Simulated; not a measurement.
# CH4, r2SCAN: a self-consistent calculation at fixed positions

Program: an electronic-structure code (development build), plane waves with its own PAW datasets. The system is an isolated atom, molecule or cluster in a periodic box.

## Input

Lengths are in Å, energies in eV and positions fractional. Keys for the starting density, mixing and convergence are left out.

```yaml
crystal:
  lattice:
    - [10.200104, 0.0, 0.0]
    - [0.0, 10.308918, 0.0]
    - [0.0, 0.0, 10.360202]
  atoms:
    - { symbol: C, position: [0.504677776, 0.515469579, 0.507402655] }
    - { symbol: H, position: [0.571663025, 0.557763122, 0.578282189] }
    - { symbol: H, position: [0.428336975, 0.576184275, 0.488760198] }
    - { symbol: H, position: [0.557588188, 0.493061149, 0.421717811] }
    - { symbol: H, position: [0.467800376, 0.423815725, 0.555058978] }
kpoints:
  mp_grid: { grid: [1, 1, 1], shift: [0.0, 0.0, 0.0] }
magnetization:
  spin_polarized: false
scf:
  occupations: { method: fermi_dirac }
  lower_state_search: "off"
hamiltonian:
  pseudopotentials: { kind: paw }
  xc: r2scan
basis:
  ecutwfc: 500
```

## Result

- Free energy: -316.5545 eV per cell, -63.3109 eV per atom (its zero depends on the PAW datasets)
- Energy extrapolated to zero smearing: -316.5545 eV per cell
- Valence electrons: 8
- k-points at the start of the run: 1
- Spin: not polarised

Electrons near each atom are the smooth valence density's integral over a sphere (radii in Å: C 1.06, H 0.66). The spheres may overlap, only waves up to 11 Å⁻¹ are summed, and the values aren't ionic charges.

| Atom | Electrons |
|---|---|
| C 1 | 4.67 |
| H 2 | 0.87 |
| H 3 | 0.97 |
| H 4 | 0.91 |
| H 5 | 0.83 |

Long-wave Fourier components of the smooth valence density, as its integral over the cell times exp(-iG·r), in electrons:

| h k l | d, Å | Re | Im |
|---|---|---|---|
| 0 0 1 | 10.360 | -7.40 | 0.44 |
| 0 1 0 | 10.309 | -7.39 | 0.67 |
| 1 0 0 | 10.200 | -7.41 | 0.26 |
| 0 1 1 | 7.308 | 6.82 | -1.00 |
| 0 1 -1 | 7.308 | 6.86 | -0.26 |
| 1 0 1 | 7.269 | 6.86 | -0.59 |
| 1 0 -1 | 7.269 | 6.87 | 0.22 |
| 1 1 0 | 7.251 | 6.81 | -0.86 |
| 1 -1 0 | 7.251 | 6.89 | 0.30 |
| 1 1 1 | 5.940 | -6.31 | 1.00 |
| 1 1 -1 | 5.940 | -6.34 | 0.52 |
| 1 -1 1 | 5.940 | -6.39 | 0.09 |
| 1 -1 -1 | 5.940 | -6.37 | -0.78 |
| 0 0 2 | 5.180 | 5.87 | -0.73 |

This state isn't known to be the ground state.
